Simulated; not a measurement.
# K2Nb, a composed functional: a self-consistent calculation at fixed positions

Program: an electronic-structure code (development build), plane waves with its own PAW datasets. The cell is a known structure type with other elements put in, at an estimated volume. It was generated, and needn't be a real material.

## Input

Lengths are in Å, energies in eV and positions fractional. Keys for the starting density, mixing and convergence are left out.

```yaml
crystal:
  lattice:
    - [0.0, 3.347234, 3.347234]
    - [3.347234, 0.0, 3.347234]
    - [3.347234, 3.347234, 0.0]
  atoms:
    - { symbol: K, position: [0.25, 0.25, 0.25] }
    - { symbol: K, position: [0.75, 0.75, 0.75] }
    - { symbol: Nb, position: [0.0, 0.0, 0.0] }
kpoints:
  mp_grid: { grid: [3, 3, 3], shift: [0, 0, 0] }
magnetization:
  spin_polarized: false
scf:
  occupations: { method: fermi_dirac }
hamiltonian:
  pseudopotentials: { kind: paw }
  xc: { preset: r2scan0, exx: 0.137 }
basis:
  ecutwfc: 500
```

## Result

The hybrid ran on the mesh above. Its free energy and density were then corrected to a 5×5×5 mesh, by adding the change that an r2SCAN run showed between the two meshes.

- Free energy: -7638.2163 eV per cell, -2546.0721 eV per atom (its zero depends on the PAW datasets)
- Valence electrons: 31
- k-points at the start of the run: 4
- Spin: not polarised

Electrons near each atom are the smooth valence density's integral over a sphere (radii in Å: K 1.40, Nb 1.40). The spheres may overlap, only waves up to 11 Å⁻¹ are summed, and the values aren't ionic charges.

| Atom | Electrons |
|---|---|
| K 1 | 8.11 |
| K 2 | 8.11 |
| Nb 3 | 11.44 |

Long-wave Fourier components of the smooth valence density, as its integral over the cell times exp(-iG·r), in electrons:

| h k l | d, Å | Re | Im |
|---|---|---|---|
| 0 0 1 | 3.865 | 8.54 | 0.00 |
| 0 1 0 | 3.865 | 8.54 | 0.00 |
| 1 0 0 | 3.865 | 8.54 | 0.00 |
| 1 1 1 | 3.865 | 8.54 | 0.00 |
| 0 1 1 | 3.347 | -3.18 | 0.00 |
| 1 0 1 | 3.347 | -3.18 | 0.00 |
| 1 1 0 | 3.347 | -3.18 | 0.00 |
| 0 1 -1 | 2.367 | 12.7 | 0.00 |
| 1 0 -1 | 2.367 | 12.7 | 0.00 |
| 1 1 2 | 2.367 | 12.7 | 0.00 |
| 1 2 1 | 2.367 | 12.7 | 0.00 |
| 1 -1 0 | 2.367 | 12.7 | 0.00 |
| 2 1 1 | 2.367 | 12.7 | 0.00 |
| 0 1 2 | 2.018 | 3.90 | 0.00 |

This state isn't known to be the ground state.
